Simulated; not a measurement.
# Cl2Se2I2, revPBE: a self-consistent calculation at fixed positions

Program: an electronic-structure code (development build), plane waves with its own PAW datasets. The cell is a known structure type with other elements put in, at an estimated volume. It was generated, and needn't be a real material.

## Input

Lengths are in Å, energies in eV and positions fractional. Keys for the starting density, mixing and convergence are left out.

```yaml
crystal:
  lattice:
    - [7.266385, 0.0, 0.0]
    - [0.392711, 5.725853, 3.773759]
    - [-1.130907, -0.974982, 3.773759]
  atoms:
    - { symbol: Cl, position: [0.75337, 0.51507, 0.61913] }
    - { symbol: Cl, position: [0.24663, 0.48493, 0.38087] }
    - { symbol: Se, position: [0.09445, 0.25352, 0.92048] }
    - { symbol: Se, position: [0.90555, 0.74648, 0.07952] }
    - { symbol: I, position: [0.63647, 0.20036, 0.21804] }
    - { symbol: I, position: [0.36353, 0.79964, 0.78196] }
kpoints:
  mp_grid: { grid: [3, 3, 5], shift: [0.0, 0.0, 0.0] }
magnetization:
  spin_polarized: false
scf:
  occupations: { method: fermi_dirac, width: 0.06 }
  lower_state_search: "off"
hamiltonian:
  pseudopotentials: { kind: paw }
  xc: revpbe
basis:
  ecutwfc: 420
```

## Result

- Free energy: -28145.1343 eV per cell, -4690.8557 eV per atom (its zero depends on the PAW datasets)
- Energy extrapolated to zero smearing: -28145.0676 eV per cell
- Valence electrons: 80
- k-points at the start of the run: 23
- Spin: not polarised

Electrons near each atom are the smooth valence density's integral over a sphere (radii in Å: Cl 1.28, Se 1.40, I 1.40). The spheres may overlap, only waves up to 11 Å⁻¹ are summed, and the values aren't ionic charges.

| Atom | Electrons |
|---|---|
| Cl 1 | 6.00 |
| Cl 2 | 6.00 |
| Se 3 | 14.47 |
| Se 4 | 14.47 |
| I 5 | 14.91 |
| I 6 | 14.91 |

Long-wave Fourier components of the smooth valence density, as its integral over the cell times exp(-iG·r), in electrons:

| h k l | d, Å | Re | Im |
|---|---|---|---|
| 1 0 0 | 6.898 | 4.67 | 0.00 |
| 0 1 0 | 6.488 | -3.33 | 0.00 |
| 1 1 0 | 5.130 | -2.61 | 0.00 |
| 1 -1 0 | 4.404 | -9.05 | 0.00 |
| 1 0 -1 | 3.774 | -3.68 | 0.00 |
| 0 1 1 | 3.774 | -3.69 | 0.00 |
| 0 0 1 | 3.688 | 19.5 | 0.00 |
| 1 -1 -1 | 3.684 | 19.5 | 0.00 |
| 2 0 0 | 3.449 | -2.61 | 0.00 |
| 2 1 0 | 3.257 | -34.8 | 0.00 |
| 0 2 0 | 3.244 | -32.4 | 0.00 |
| 1 2 0 | 3.124 | 4.18 | 0.00 |
| 1 1 1 | 3.032 | 21.9 | 0.00 |
| 2 0 -1 | 3.030 | 21.9 | 0.00 |

This state isn't known to be the ground state.
